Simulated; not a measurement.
# YBaFe2O5, a composed functional: a self-consistent calculation at fixed positions

Program: an electronic-structure code (development build), plane waves with its own PAW datasets. The cell is strained, with displaced atoms. It was generated, and needn't be a real material.

## Input

Lengths are in Å, energies in eV and positions fractional. Keys for the starting density, mixing and convergence are left out.

```yaml
crystal:
  lattice:
    - [3.948486, 0.007486, 0.012572]
    - [0.007449, 3.928509, -0.003307]
    - [0.024181, -0.006393, 7.639305]
  atoms:
    - { symbol: "Y", position: [0.00755, 0.987244, 0.497913] }
    - { symbol: Ba, position: [0.995122, 0.990414, 0.003792] }
    - { symbol: Fe, position: [0.488058, 0.500803, 0.270658] }
    - { symbol: Fe, position: [0.50935, 0.503921, 0.732949] }
    - { symbol: O, position: [0.495835, 0.490316, 0.998724] }
    - { symbol: O, position: [0.488163, 0.018806, 0.313012] }
    - { symbol: O, position: [0.511891, 0.001773, 0.692186] }
    - { symbol: O, position: [0.982893, 0.514023, 0.305831] }
    - { symbol: O, position: [0.015715, 0.50488, 0.683104] }
kpoints:
  mp_grid: { grid: [3, 3, 1], shift: [0, 0, 0] }
magnetization:
  spin_polarized: false
scf:
  occupations: { method: fermi_dirac }
hamiltonian:
  pseudopotentials: { kind: paw }
  xc: { preset: r2scan0, exx: 0.15 }
basis:
  ecutwfc: 500
```

## Result

The hybrid ran on the mesh above. Its free energy and density were then corrected to a 5×5×3 mesh, by adding the change that an r2SCAN run showed between the two meshes.

- Free energy: -21639.5881 eV per cell, -2404.3987 eV per atom (its zero depends on the PAW datasets)
- Valence electrons: 83
- k-points at the start of the run: 5
- Spin: not polarised

Electrons near each atom are the smooth valence density's integral over a sphere (radii in Å: Y 1.40, Ba 1.40, Fe 1.40, O 0.95). The spheres may overlap, only waves up to 11 Å⁻¹ are summed, and the values aren't ionic charges.

| Atom | Electrons |
|---|---|
| Y 1 | 8.79 |
| Ba 2 | 7.35 |
| Fe 3 | 15.98 |
| Fe 4 | 15.95 |
| O 5 | 5.67 |
| O 6 | 5.74 |
| O 7 | 5.72 |
| O 8 | 5.73 |
| O 9 | 5.72 |

Long-wave Fourier components of the smooth valence density, as the integral over the cell of the density times exp(-iG·r), in electrons:

| h k l | d, Å | Re | Im |
|---|---|---|---|
| 0 0 1 | 7.639 | -7.56 | -0.32 |
| 1 0 0 | 3.948 | -18.8 | -0.47 |
| 0 1 0 | 3.929 | -18.8 | 0.88 |
| 0 0 2 | 3.820 | -22.9 | 0.32 |
| 1 0 1 | 3.517 | -5.36 | -0.11 |
| 1 0 -1 | 3.498 | -2.64 | 0.85 |
| 0 1 -1 | 3.496 | -3.41 | -0.56 |
| 0 1 1 | 3.491 | -4.30 | -0.58 |
| 1 1 0 | 2.790 | 16.3 | 1.70 |
| 1 -1 0 | 2.780 | 16.4 | -1.45 |
| 1 0 2 | 2.754 | 24.6 | -1.37 |
| 0 1 -2 | 2.741 | 24.0 | -0.06 |
| 1 0 -2 | 2.737 | 24.1 | 1.02 |
| 0 1 2 | 2.736 | 24.3 | 0.02 |

This state isn't known to be the ground state. Spin polarisation was switched off, and a magnetic state may lie much lower.
